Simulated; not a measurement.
# Ba3SrTe4, r2SCAN: a self-consistent calculation at fixed positions

Program: an electronic-structure code (development build), plane waves with its own PAW datasets. The cell is a crystal's, with a point defect. It was generated, and needn't be a real material.

## Input

Lengths are in Å, energies in eV and positions fractional. Keys for the starting density, mixing and convergence are left out.

```yaml
crystal:
  lattice:
    - [-3.428474, 6.952698, 3.481742]
    - [3.4574, -3.477678, 6.995068]
    - [3.48893, 3.507104, -0.001052]
  atoms:
    - { symbol: Ba, position: [0.992119, 0.99516, 0.000868] }
    - { symbol: Sr, position: [0.995927, 0.502675, 0.504738] }
    - { symbol: Ba, position: [0.501198, 0.751103, 0.747567] }
    - { symbol: Ba, position: [0.497947, 0.253145, 0.253836] }
    - { symbol: Te, position: [0.253701, 0.379778, 0.874738] }
    - { symbol: Te, position: [0.260494, 0.872603, 0.364635] }
    - { symbol: Te, position: [0.754689, 0.124841, 0.615162] }
    - { symbol: Te, position: [0.74435, 0.625714, 0.139469] }
kpoints:
  mp_grid: { grid: [3, 2, 4], shift: [0.5, 0.5, 0.5] }
magnetization:
  spin_polarized: false
scf:
  occupations: { method: fermi_dirac, width: 0.0829 }
  lower_state_search: "off"
hamiltonian:
  pseudopotentials: { kind: paw }
  xc: r2scan
basis:
  ecutwfc: 500
```

## Result

- Free energy: -49444.4046 eV per cell, -6180.5506 eV per atom (its zero depends on the PAW datasets)
- Energy extrapolated to zero smearing: -49444.4046 eV per cell
- Valence electrons: 104
- k-points at the start of the run: 12
- Spin: not polarised

Electrons near each atom are the smooth valence density's integral over a sphere (radii in Å: Ba 1.40, Sr 1.40, Te 1.40). The spheres may overlap, only waves up to 11 Å⁻¹ are summed, and the values aren't ionic charges.

| Atom | Electrons |
|---|---|
| Ba 1 | 7.33 |
| Sr 2 | 7.93 |
| Ba 3 | 7.35 |
| Ba 4 | 7.34 |
| Te 5 | 14.21 |
| Te 6 | 14.22 |
| Te 7 | 14.23 |
| Te 8 | 14.23 |

Long-wave Fourier components of the smooth valence density, as its integral over the cell times exp(-iG·r), in electrons:

| h k l | d, Å | Re | Im |
|---|---|---|---|
| 0 1 0 | 8.422 | -0.81 | 0.94 |
| 1 0 0 | 8.004 | -1.12 | 0.58 |
| 1 -1 0 | 6.358 | -0.36 | 1.45 |
| 1 1 0 | 5.371 | -0.06 | -0.08 |
| 1 0 1 | 4.732 | 0.00 | -0.71 |
| 0 0 1 | 4.721 | -1.76 | -1.75 |
| 1 -1 1 | 4.220 | 0.67 | 0.04 |
| 0 2 0 | 4.211 | 1.09 | 0.38 |
| 0 1 1 | 4.203 | 1.84 | 0.01 |
| 0 1 -1 | 4.038 | -25.4 | 0.84 |
| 1 1 1 | 4.037 | -25.4 | 0.86 |
| 1 -2 0 | 4.014 | -25.3 | 1.15 |
| 2 0 0 | 4.002 | -25.2 | 2.83 |
| 2 -1 0 | 3.875 | -1.15 | 1.99 |

This state isn't known to be the ground state.
